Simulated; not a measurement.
# Ti4, r2SCAN +U: a self-consistent calculation at fixed positions

Program: an electronic-structure code (development build), plane waves with its own PAW datasets. The cell is strained, with displaced atoms. It was generated, and needn't be a real material.

## Input

Lengths are in Å, energies in eV and positions fractional. Keys for the starting density, mixing and convergence are left out.

```yaml
crystal:
  lattice:
    - [-0.020555, 3.316791, 3.296505]
    - [4.994903, -1.677692, 1.636716]
    - [1.678176, 1.676948, -1.677083]
  atoms:
    - { symbol: Ti, position: [0.009893, 0.998271, 0.997069] }
    - { symbol: Ti, position: [0.986857, 0.507318, 0.483046] }
    - { symbol: Ti, position: [0.508164, 0.250444, 0.261173] }
    - { symbol: Ti, position: [0.50678, 0.750881, 0.759795] }
kpoints:
  mp_grid: { grid: [4, 4, 6], shift: [0.5, 0.0, 0.0] }
magnetization:
  spin_polarized: false
scf:
  occupations: { method: fermi_dirac }
  lower_state_search: "off"
hamiltonian:
  pseudopotentials: { kind: paw }
  xc: r2scan
  hubbard:
    projectors: all-electron-ortho-atomic
    sites: [{ species: Ti, l: d, u_eff: 2.04 }]
basis:
  ecutwfc: 500
```

## Result

- Free energy: -10008.5424 eV per cell, -2502.1356 eV per atom (its zero depends on the PAW datasets)
- Energy extrapolated to zero smearing: -10008.3865 eV per cell
- Valence electrons: 48
- k-points at the start of the run: 48
- Spin: not polarised

Electrons near each atom are the smooth valence density's integral over a sphere (radii in Å: Ti 1.40). The spheres may overlap, only waves up to 11 Å⁻¹ are summed, and the values aren't ionic charges.

| Atom | Electrons |
|---|---|
| Ti 1 | 10.78 |
| Ti 2 | 10.78 |
| Ti 3 | 10.77 |
| Ti 4 | 10.79 |

Eigenvalues of the Hubbard occupation matrices (for one spin):

- Ti 1 3d: 0.25 0.27 0.28 0.32 0.33
- Ti 2 3d: 0.26 0.27 0.28 0.32 0.33
- Ti 3 3d: 0.24 0.27 0.28 0.33 0.34
- Ti 4 3d: 0.24 0.26 0.28 0.33 0.34

Long-wave Fourier components of the smooth valence density, as its integral over the cell times exp(-iG·r), in electrons:

| h k l | d, Å | Re | Im |
|---|---|---|---|
| 0 1 0 | 5.431 | 0.04 | 0.58 |
| 1 0 0 | 4.676 | -0.03 | 1.10 |
| 1 -1 0 | 3.562 | -0.05 | -1.67 |
| 1 1 0 | 3.525 | 0.04 | -0.74 |
| 0 0 1 | 2.860 | -0.02 | -0.60 |
| 0 1 1 | 2.737 | 0.02 | 1.54 |
| 0 2 0 | 2.715 | -0.03 | -0.38 |
| 1 0 1 | 2.442 | 0.20 | -1.36 |
| 1 0 -1 | 2.438 | -0.01 | -0.31 |
| 1 -1 -1 | 2.366 | 23.0 | -0.13 |
| 0 1 -1 | 2.365 | 23.0 | -0.21 |
| 1 -2 0 | 2.359 | 22.9 | 0.07 |
| 1 1 1 | 2.358 | 22.8 | -0.71 |
| 2 0 0 | 2.338 | 22.6 | -0.84 |

This state isn't known to be the ground state.
